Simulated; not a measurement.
# Ti2Ge4, HSE06: a self-consistent calculation at fixed positions

Program: an electronic-structure code (development build), plane waves with its own PAW datasets. The cell is strained, with displaced atoms. It was generated, and needn't be a real material.

## Input

Lengths are in Å, energies in eV and positions fractional. Keys for the starting density, mixing and convergence are left out.

```yaml
crystal:
  lattice:
    - [-0.066351, 2.375555, 4.133759]
    - [-0.069599, -2.438, 4.170308]
    - [4.406994, 2.409639, -0.088385]
  atoms:
    - { symbol: Ti, position: [0.062263, 0.954254, 0.993288], spin: 1.0 }
    - { symbol: Ti, position: [0.185211, 0.294297, 0.540536], spin: -1.0 }
    - { symbol: Ge, position: [0.608632, 0.350046, 0.675008] }
    - { symbol: Ge, position: [0.333754, 0.639088, 0.279569] }
    - { symbol: Ge, position: [0.571554, 0.95195, 0.855568] }
    - { symbol: Ge, position: [0.934168, 0.595352, 0.169589] }
kpoints:
  mp_grid: { grid: [3, 3, 2], shift: [0, 0, 0] }
magnetization:
  spin_polarized: true
scf:
  occupations: { method: fermi_dirac, width: 0.0459 }
hamiltonian:
  pseudopotentials: { kind: paw }
  xc: hse06
basis:
  ecutwfc: 420
```

## Result

The hybrid ran on the mesh above. Its free energy and density were then corrected to a 5×5×4 mesh, by adding the change that a PBE run showed between the two meshes.

- Free energy: -22181.4777 eV per cell, -3696.9129 eV per atom (its zero depends on the PAW datasets)
- Valence electrons: 80
- k-points at the start of the run: 10
- Spin: collinear
- Total spin moment of the cell: about -0.1 μB

Electrons near each atom are the smooth valence density's integral over a sphere (radii in Å: Ti 1.40, Ge 1.40). The spheres may overlap, only waves up to 11 Å⁻¹ are summed, and the values aren't ionic charges. The spin moments are the program's own, from other spheres that don't overlap.

| Atom | Electrons | Spin moment, μB |
|---|---|---|
| Ti 1 | 11.36 | 0.00 |
| Ti 2 | 11.15 | -0.03 |
| Ge 3 | 13.48 | 0.00 |
| Ge 4 | 13.46 | -0.01 |
| Ge 5 | 13.39 | 0.00 |
| Ge 6 | 13.48 | -0.01 |

Long-wave Fourier components of the smooth valence density, as its integral over the cell times exp(-iG·r), in electrons:

| h k l | d, Å | Re | Im |
|---|---|---|---|
| 0 0 1 | 4.404 | 5.61 | 0.73 |
| 1 1 0 | 4.150 | -0.16 | 6.45 |
| 0 1 -1 | 3.810 | -4.06 | 0.96 |
| 1 0 0 | 3.767 | -2.34 | -4.66 |
| 0 1 0 | 3.760 | -6.08 | 3.13 |
| 1 0 1 | 3.723 | -4.83 | -9.39 |
| 1 1 -1 | 3.070 | -2.34 | 2.25 |
| 1 1 1 | 2.973 | -2.22 | -1.33 |
| 0 1 -2 | 2.424 | 23.3 | -25.5 |
| 1 0 -1 | 2.412 | 16.4 | 19.4 |
| 1 -1 1 | 2.407 | -1.39 | -2.12 |
| 0 1 1 | 2.385 | 27.9 | 26.0 |
| 1 0 2 | 2.377 | 16.6 | -16.6 |
| 1 2 -1 | 2.346 | -1.50 | 2.09 |

This state isn't known to be the ground state.
